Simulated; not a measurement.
# O8B4, r2SCAN: a self-consistent calculation at fixed positions

Program: an electronic-structure code (development build), plane waves with its own PAW datasets. The cell is a slab in vacuum. It was generated, and needn't be a real material.

## Input

Lengths are in Å, energies in eV and positions fractional. Keys for the starting density, mixing and convergence are left out.

```yaml
crystal:
  lattice:
    - [4.765085, 0.0, 0.0]
    - [-0.012596, 7.4101, 0.0]
    - [0.0, 0.0, 19.21794994]
  atoms:
    - { symbol: O, position: [0.168286, 0.392152, 0.5490475] }
    - { symbol: O, position: [0.343242, 0.859891, 0.55551566] }
    - { symbol: O, position: [0.641371, 0.877363, 0.44389961] }
    - { symbol: O, position: [0.816574, 0.380424, 0.45388726] }
    - { symbol: O, position: [0.040061, 0.093204, 0.48204308] }
    - { symbol: O, position: [0.482336, 0.612508, 0.4803363] }
    - { symbol: O, position: [0.589835, 0.169222, 0.49627038] }
    - { symbol: O, position: [0.959492, 0.679929, 0.51136445] }
    - { symbol: B, position: [0.678869, 0.388611, 0.54064512] }
    - { symbol: B, position: [0.826896, 0.909877, 0.55770517] }
    - { symbol: B, position: [0.180668, 0.871821, 0.4520584] }
    - { symbol: B, position: [0.232289, 0.358511, 0.44229484] }
kpoints:
  mp_grid: { grid: [4, 3, 1], shift: [0.5, 0.5, 0.0] }
magnetization:
  spin_polarized: false
scf:
  occupations: { method: cold, width: 0.0153 }
  lower_state_search: "off"
hamiltonian:
  pseudopotentials: { kind: paw }
  xc: r2scan
efield:
  axis: 3
  dipole_correction: true
basis:
  ecutwfc: 500
```

## Result

- Free energy: -5129.2993 eV per cell, -427.4416 eV per atom (its zero depends on the PAW datasets)
- Energy extrapolated to zero smearing: -5129.2993 eV per cell
- Valence electrons: 60
- k-points at the start of the run: 6
- Spin: not polarised

Electrons near each atom are the smooth valence density's integral over a sphere (radii in Å: O 0.95, B 1.15). The spheres may overlap, only waves up to 11 Å⁻¹ are summed, and the values aren't ionic charges.

| Atom | Electrons |
|---|---|
| O 1 | 5.24 |
| O 2 | 5.21 |
| O 3 | 5.20 |
| O 4 | 5.35 |
| O 5 | 5.32 |
| O 6 | 5.17 |
| O 7 | 5.25 |
| O 8 | 5.25 |
| B 9 | 1.99 |
| B 10 | 1.76 |
| B 11 | 1.88 |
| B 12 | 1.81 |

Long-wave Fourier components of the smooth valence density, as its integral over the cell times exp(-iG·r), in electrons:

| h k l | d, Å | Re | Im |
|---|---|---|---|
| 0 0 1 | 19.218 | -57.4 | -1.14 |
| 0 0 2 | 9.609 | 49.9 | 2.20 |
| 0 1 0 | 7.410 | 0.20 | 1.25 |
| 0 1 1 | 6.914 | -0.83 | -1.33 |
| 0 1 -1 | 6.914 | 0.68 | -0.77 |
| 0 0 3 | 6.406 | -39.3 | -3.09 |
| 0 1 2 | 5.868 | 1.13 | 1.11 |
| 0 1 -2 | 5.868 | -1.65 | -0.10 |
| 0 1 3 | 4.846 | -1.16 | -0.71 |
| 0 1 -3 | 4.846 | 2.48 | 1.20 |
| 0 0 4 | 4.804 | 27.4 | 3.79 |
| 1 0 0 | 4.765 | -0.01 | 1.85 |
| 1 0 1 | 4.625 | 3.44 | -1.21 |
| 1 0 -1 | 4.625 | -3.62 | -2.61 |

This state isn't known to be the ground state.
